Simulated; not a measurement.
# As4Ru2, LDA with spin-orbit coupling: a self-consistent calculation at fixed positions

Program: an electronic-structure code (development build), plane waves with its own PAW datasets. The cell is a crystal's, with a point defect. It was generated, and needn't be a real material.

## Input

Lengths are in Å, energies in eV and positions fractional. Keys for the starting density, mixing and convergence are left out.

```yaml
crystal:
  lattice:
    - [5.396576, -0.004116, -0.01408]
    - [-0.004689, 6.143877, 0.035068]
    - [-0.007701, 0.016835, 2.936072]
  atoms:
    - { symbol: As, position: [0.951039, 0.973679, 0.999179] }
    - { symbol: Ru, position: [0.49157, 0.523323, 0.493201], spin: 2, spin_axis: [-0.00262, 0.00573, 0.99998] }
    - { symbol: As, position: [0.137456, 0.355912, 0.968925] }
    - { symbol: As, position: [0.840922, 0.650789, 0.997649] }
    - { symbol: Ru, position: [0.68077, 0.181364, 0.389399], spin: 2, spin_axis: [-0.00262, 0.00573, 0.99998] }
    - { symbol: As, position: [0.311425, 0.82125, 0.420026] }
kpoints:
  mp_grid: { grid: [4, 3, 6], shift: [0.5, 0.0, 0.5] }
magnetization:
  noncollinear: true
  spin_orbit: true
scf:
  occupations: { method: fermi_dirac }
hamiltonian:
  pseudopotentials: { kind: paw_fr }
  xc: lda
basis:
  ecutwfc: 420
```

## Result

- Free energy: -30610.2833 eV per cell, -5101.7139 eV per atom (its zero depends on the PAW datasets)
- Energy extrapolated to zero smearing: -30610.2048 eV per cell
- Valence electrons: 92
- k-points at the start of the run: 72
- Spin: spinor wavefunctions, with every site's spin moment under 0.01 μB

Electrons near each atom are the smooth valence density's integral over a sphere (radii in Å: As 1.40, Ru 1.40). The spheres may overlap, only waves up to 11 Å⁻¹ are summed, and the values aren't ionic charges.

| Atom | Electrons |
|---|---|
| As 1 | 14.90 |
| Ru 2 | 15.78 |
| As 3 | 14.14 |
| As 4 | 14.67 |
| Ru 5 | 15.30 |
| As 6 | 14.56 |

Long-wave Fourier components of the smooth valence density, as its integral over the cell times exp(-iG·r), in electrons:

| h k l | d, Å | Re | Im |
|---|---|---|---|
| 0 1 0 | 6.144 | -5.06 | 3.89 |
| 1 0 0 | 5.396 | 3.69 | 4.53 |
| 1 -1 0 | 4.057 | 6.27 | 3.95 |
| 1 1 0 | 4.051 | 14.6 | 3.54 |
| 0 2 0 | 3.072 | 0.68 | 1.01 |
| 0 0 1 | 2.936 | 4.05 | -9.14 |
| 2 0 0 | 2.698 | -1.36 | 5.52 |
| 1 -2 0 | 2.671 | -24.1 | -4.87 |
| 1 2 0 | 2.668 | 27.3 | 8.21 |
| 0 1 1 | 2.661 | 0.75 | -5.69 |
| 0 1 -1 | 2.637 | -0.01 | 4.24 |
| 1 0 -1 | 2.585 | 31.2 | 0.17 |
| 1 0 1 | 2.573 | 35.0 | 11.1 |
| 2 -1 0 | 2.472 | 22.5 | 5.46 |

This state isn't known to be the ground state.
